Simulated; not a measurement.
# SbSi2Ru2, a composed functional: a self-consistent calculation at fixed positions

Program: an electronic-structure code (development build), plane waves with its own PAW datasets. The cell is a known structure type with other elements put in, then strained and with its atoms displaced. It was generated, and needn't be a real material.

## Input

Lengths are in Å, energies in eV and positions fractional. Keys for the starting density, mixing and convergence are left out.

```yaml
crystal:
  lattice:
    - [-0.008932, 4.197704, -0.010297]
    - [4.233994, -0.008932, -0.025914]
    - [2.142695, 2.106371, -4.863718]
  atoms:
    - { symbol: Sb, position: [0.9812, 0.956629, 0.01599] }
    - { symbol: Si, position: [0.364487, 0.36101, 0.278264] }
    - { symbol: Si, position: [0.638971, 0.65447, 0.731448] }
    - { symbol: Ru, position: [0.767329, 0.209759, 0.517566] }
    - { symbol: Ru, position: [0.236347, 0.751399, 0.49511] }
kpoints:
  mp_grid: { grid: [5, 5, 4], shift: [0.0, 0.5, 0.0] }
magnetization:
  spin_polarized: false
scf:
  occupations: { method: fermi_dirac, width: 0.0895 }
  lower_state_search: "off"
hamiltonian:
  pseudopotentials: { kind: paw }
  xc: { exchange: r2scan, correlation: pbesol }
basis:
  ecutwfc: 500
```

## Result

- Free energy: -19587.3440 eV per cell, -3917.4688 eV per atom (its zero depends on the PAW datasets)
- Energy extrapolated to zero smearing: -19587.3166 eV per cell
- Valence electrons: 55
- k-points at the start of the run: 51
- Spin: not polarised

Electrons near each atom are the smooth valence density's integral over a sphere (radii in Å: Sb 1.40, Si 1.40, Ru 1.40). The spheres may overlap, only waves up to 11 Å⁻¹ are summed, and the values aren't ionic charges.

| Atom | Electrons |
|---|---|
| Sb 1 | 12.87 |
| Si 2 | 3.87 |
| Si 3 | 4.03 |
| Ru 4 | 15.52 |
| Ru 5 | 15.46 |

Long-wave Fourier components of the smooth valence density, as its integral over the cell times exp(-iG·r), in electrons:

| h k l | d, Å | Re | Im |
|---|---|---|---|
| 0 0 1 | 4.845 | -15.0 | -0.12 |
| 0 1 1 | 3.897 | 6.34 | 1.89 |
| 0 1 0 | 3.862 | 11.0 | 3.30 |
| 1 0 1 | 3.859 | 4.12 | 0.48 |
| 1 0 0 | 3.845 | 10.3 | 1.24 |
| 1 -1 0 | 2.987 | -7.87 | 1.29 |
| 1 1 1 | 2.974 | -8.74 | 0.91 |
| 0 1 2 | 2.583 | 8.63 | 0.40 |
| 1 0 2 | 2.566 | 12.6 | -1.07 |
| 1 0 -1 | 2.554 | 8.08 | 1.66 |
| 0 1 -1 | 2.553 | 4.94 | 2.21 |
| 1 1 2 | 2.549 | 23.6 | 1.98 |
| 1 -1 -1 | 2.549 | 23.5 | -1.98 |
| 1 -1 1 | 2.537 | 22.3 | -4.62 |

This state isn't known to be the ground state.
